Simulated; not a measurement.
# K2SeBr5O, a composed functional: a self-consistent calculation at fixed positions

Program: an electronic-structure code (development build), plane waves with its own PAW datasets. The cell is a crystal's, with a point defect. It was generated, and needn't be a real material.

## Input

Lengths are in Å, energies in eV and positions fractional. Keys for the starting density, mixing and convergence are left out.

```yaml
crystal:
  lattice:
    - [0.036689, 4.892663, 4.918572]
    - [4.956088, -0.00276, 4.958021]
    - [4.919848, 4.895871, 0.03348]
  atoms:
    - { symbol: K, position: [0.213296, 0.23217, 0.236586] }
    - { symbol: K, position: [0.717247, 0.741989, 0.750772] }
    - { symbol: Se, position: [0.027212, 0.970549, 0.025981] }
    - { symbol: Br, position: [0.814848, 0.223093, 0.252563] }
    - { symbol: Br, position: [0.214582, 0.826522, 0.257236] }
    - { symbol: Br, position: [0.177192, 0.800867, 0.775952] }
    - { symbol: Br, position: [0.736223, 0.230474, 0.760789] }
    - { symbol: O, position: [0.275595, 0.232269, 0.727962] }
    - { symbol: Br, position: [0.775619, 0.792802, 0.199241] }
kpoints:
  mp_grid: { grid: [3, 3, 3], shift: [0.0, 0.5, 0.0] }
magnetization:
  spin_polarized: false
scf:
  occupations: { method: fermi_dirac }
  lower_state_search: "off"
hamiltonian:
  pseudopotentials: { kind: paw }
  xc: { exchange: { rpw86: 0.66, b88: 0.34 }, correlation: pbe }
basis:
  ecutwfc: 420
```

## Result

- Free energy: -23215.0239 eV per cell, -2579.4471 eV per atom (its zero depends on the PAW datasets)
- Energy extrapolated to zero smearing: -23214.9115 eV per cell
- Valence electrons: 75
- k-points at the start of the run: 14
- Spin: not polarised

Electrons near each atom are the smooth valence density's integral over a sphere (radii in Å: K 1.40, Se 1.40, Br 1.40, O 0.95). The spheres may overlap, only waves up to 11 Å⁻¹ are summed, and the values aren't ionic charges.

| Atom | Electrons |
|---|---|
| K 1 | 7.92 |
| K 2 | 7.80 |
| Se 3 | 15.87 |
| Br 4 | 6.26 |
| Br 5 | 6.43 |
| Br 6 | 6.40 |
| Br 7 | 6.10 |
| O 8 | 5.29 |
| Br 9 | 6.36 |

Long-wave Fourier components of the smooth valence density, as its integral over the cell times exp(-iG·r), in electrons:

| h k l | d, Å | Re | Im |
|---|---|---|---|
| 0 1 0 | 5.702 | 22.0 | 1.03 |
| 1 1 1 | 5.698 | 10.0 | -2.33 |
| 0 0 1 | 5.647 | 16.2 | -1.68 |
| 1 0 0 | 5.642 | 19.1 | -2.16 |
| 1 1 0 | 4.921 | 9.82 | -2.23 |
| 0 1 1 | 4.919 | 10.0 | -0.44 |
| 1 0 1 | 4.896 | 9.20 | -8.86 |
| 1 2 1 | 3.505 | 12.8 | 5.43 |
| 0 1 -1 | 3.473 | 14.7 | 7.51 |
| 1 1 2 | 3.470 | 15.5 | 5.04 |
| 1 -1 0 | 3.470 | 18.4 | -6.09 |
| 2 1 1 | 3.469 | 11.1 | 2.43 |
| 1 0 -1 | 3.454 | 15.6 | 5.83 |
| 1 2 0 | 2.979 | 10.7 | 3.35 |

This state isn't known to be the ground state.
